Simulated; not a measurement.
# B2Ni8La2, PBE: a self-consistent calculation at fixed positions

Program: an electronic-structure code (development build), plane waves with its own PAW datasets. The cell is strained, with displaced atoms. It was generated, and needn't be a real material.

## Input

Lengths are in Å, energies in eV and positions fractional. Keys for the starting density, mixing and convergence are left out.

```yaml
crystal:
  lattice:
    - [2.687523, 4.615039, -0.062077]
    - [-2.716464, 4.631754, -0.108345]
    - [0.062221, -0.132321, 6.863456]
  atoms:
    - { symbol: B, position: [0.339507, 0.337888, 0.492082] }
    - { symbol: B, position: [0.683328, 0.661185, 0.493163] }
    - { symbol: Ni, position: [0.482445, 0.488437, 0.255617] }
    - { symbol: Ni, position: [0.523367, 0.99527, 0.258219] }
    - { symbol: Ni, position: [0.996298, 0.503847, 0.258476] }
    - { symbol: Ni, position: [0.010564, 0.50468, 0.745846] }
    - { symbol: Ni, position: [0.520587, 0.988992, 0.742288] }
    - { symbol: Ni, position: [0.504862, 0.509073, 0.747179] }
    - { symbol: Ni, position: [0.338039, 0.327911, 0.007758] }
    - { symbol: Ni, position: [0.669136, 0.66671, 0.998657] }
    - { symbol: La, position: [0.011836, 0.987348, 0.492482] }
    - { symbol: La, position: [0.005603, 0.987605, 0.0025] }
kpoints:
  mp_grid: { grid: [4, 4, 3], shift: [0.0, 0.5, 0.5] }
magnetization:
  spin_polarized: false
scf:
  occupations: { method: fermi_dirac }
  lower_state_search: "off"
hamiltonian:
  pseudopotentials: { kind: paw }
  xc: pbe
basis:
  ecutwfc: 420
```

## Result

- Free energy: -59531.7782 eV per cell, -4960.9815 eV per atom (its zero depends on the PAW datasets)
- Energy extrapolated to zero smearing: -59531.6142 eV per cell
- Valence electrons: 172
- k-points at the start of the run: 24
- Spin: not polarised

Electrons near each atom are the smooth valence density's integral over a sphere (radii in Å: B 1.15, Ni 1.38, La 1.40). The spheres may overlap, only waves up to 11 Å⁻¹ are summed, and the values aren't ionic charges.

| Atom | Electrons |
|---|---|
| B 1 | 2.57 |
| B 2 | 2.57 |
| Ni 3 | 17.90 |
| Ni 4 | 17.81 |
| Ni 5 | 17.83 |
| Ni 6 | 17.72 |
| Ni 7 | 17.71 |
| Ni 8 | 17.74 |
| Ni 9 | 18.00 |
| Ni 10 | 17.96 |
| La 11 | 8.29 |
| La 12 | 8.32 |

Long-wave Fourier components of the smooth valence density, as its integral over the cell times exp(-iG·r), in electrons:

| h k l | d, Å | Re | Im |
|---|---|---|---|
| 0 0 1 | 6.859 | 24.8 | -1.44 |
| 0 1 0 | 4.676 | -35.6 | 3.03 |
| 1 0 0 | 4.653 | -35.7 | 2.18 |
| 1 1 0 | 4.621 | -36.4 | 6.44 |
| 0 1 -1 | 3.927 | -8.82 | -0.26 |
| 1 1 -1 | 3.901 | -15.9 | -0.29 |
| 1 0 -1 | 3.858 | -11.1 | 0.41 |
| 1 0 1 | 3.844 | -13.6 | 0.20 |
| 0 1 1 | 3.804 | -15.5 | -0.37 |
| 1 1 1 | 3.767 | -7.27 | 0.11 |
| 0 0 2 | 3.429 | -44.3 | 0.86 |
| 0 1 -2 | 2.812 | 20.6 | -0.91 |
| 1 1 -2 | 2.805 | 17.7 | -4.86 |
| 1 0 -2 | 2.766 | 19.6 | -2.78 |

This state isn't known to be the ground state.
